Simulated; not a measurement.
# S8Cu4La4, r2SCAN: a self-consistent calculation at fixed positions

Program: an electronic-structure code (development build), plane waves with its own PAW datasets. The cell is a slab in vacuum. It was generated, and needn't be a real material.

## Input

Lengths are in Å, energies in eV and positions fractional. Keys for the starting density, mixing and convergence are left out.

```yaml
crystal:
  lattice:
    - [7.528348, 0.0, 0.0]
    - [-0.12968, -6.824611, 0.0]
    - [0.0, 0.0, 23.60624807]
  atoms:
    - { symbol: S, position: [0.20512, 0.725185, 0.57912159] }
    - { symbol: S, position: [0.728288, 0.46417, 0.4233416] }
    - { symbol: S, position: [0.757338, 0.547649, 0.58098416] }
    - { symbol: S, position: [0.258785, 0.627521, 0.42900491] }
    - { symbol: S, position: [0.391576, 0.253042, 0.63992584] }
    - { symbol: S, position: [0.875007, 0.934759, 0.36007416] }
    - { symbol: S, position: [0.610304, 0.040015, 0.51400777] }
    - { symbol: S, position: [0.11297, 0.155686, 0.48327868] }
    - { symbol: Cu, position: [0.126024, 0.060955, 0.59921174] }
    - { symbol: Cu, position: [0.659864, 0.134041, 0.4061931] }
    - { symbol: Cu, position: [0.836314, 0.203106, 0.55144887] }
    - { symbol: Cu, position: [0.33256, 0.978579, 0.44651107] }
    - { symbol: La, position: [0.043201, 0.307408, 0.36432029] }
    - { symbol: La, position: [0.539199, 0.87238, 0.63284064] }
    - { symbol: La, position: [0.943217, 0.73065, 0.48271248] }
    - { symbol: La, position: [0.457228, 0.393172, 0.51559501] }
kpoints:
  mp_grid: { grid: [3, 3, 1], shift: [0.0, 0.5, 0.0] }
magnetization:
  spin_polarized: false
scf:
  occupations: { method: methfessel_paxton, width: 0.0351 }
  lower_state_search: "off"
hamiltonian:
  pseudopotentials: { kind: paw }
  xc: r2scan
efield:
  axis: 3
  dipole_correction: true
basis:
  ecutwfc: 500
```

## Result

- Free energy: -58847.4675 eV per cell, -3677.9667 eV per atom (its zero depends on the PAW datasets)
- Energy extrapolated to zero smearing: -58847.4675 eV per cell
- Valence electrons: 168
- k-points at the start of the run: 5
- Spin: not polarised

Electrons near each atom are the smooth valence density's integral over a sphere (radii in Å: S 1.32, Cu 1.40, La 1.40). The spheres may overlap, only waves up to 11 Å⁻¹ are summed, and the values aren't ionic charges.

| Atom | Electrons |
|---|---|
| S 1 | 5.26 |
| S 2 | 5.36 |
| S 3 | 5.30 |
| S 4 | 5.33 |
| S 5 | 5.22 |
| S 6 | 5.24 |
| S 7 | 5.44 |
| S 8 | 5.33 |
| Cu 9 | 18.17 |
| Cu 10 | 18.34 |
| Cu 11 | 18.40 |
| Cu 12 | 18.34 |
| La 13 | 8.09 |
| La 14 | 8.06 |
| La 15 | 8.10 |
| La 16 | 8.11 |

Long-wave Fourier components of the smooth valence density, as its integral over the cell times exp(-iG·r), in electrons:

| h k l | d, Å | Re | Im |
|---|---|---|---|
| 0 0 1 | 23.606 | -143 | 0.39 |
| 0 0 2 | 11.803 | 82.2 | -0.22 |
| 0 0 3 | 7.869 | -16.9 | -0.83 |
| 1 0 0 | 7.527 | 3.37 | 3.19 |
| 1 0 1 | 7.171 | 5.82 | -3.98 |
| 1 0 -1 | 7.171 | -10.9 | -1.79 |
| 0 1 0 | 6.825 | 44.5 | -32.8 |
| 0 1 1 | 6.556 | -39.6 | 29.6 |
| 0 1 -1 | 6.556 | -34.5 | 25.6 |
| 1 0 2 | 6.346 | -9.12 | -3.64 |
| 1 0 -2 | 6.346 | 10.2 | 7.72 |
| 0 1 2 | 5.908 | 20.3 | -16.5 |
| 0 1 -2 | 5.908 | 17.0 | -13.3 |
| 0 0 4 | 5.902 | -26.2 | 2.63 |

This state isn't known to be the ground state.
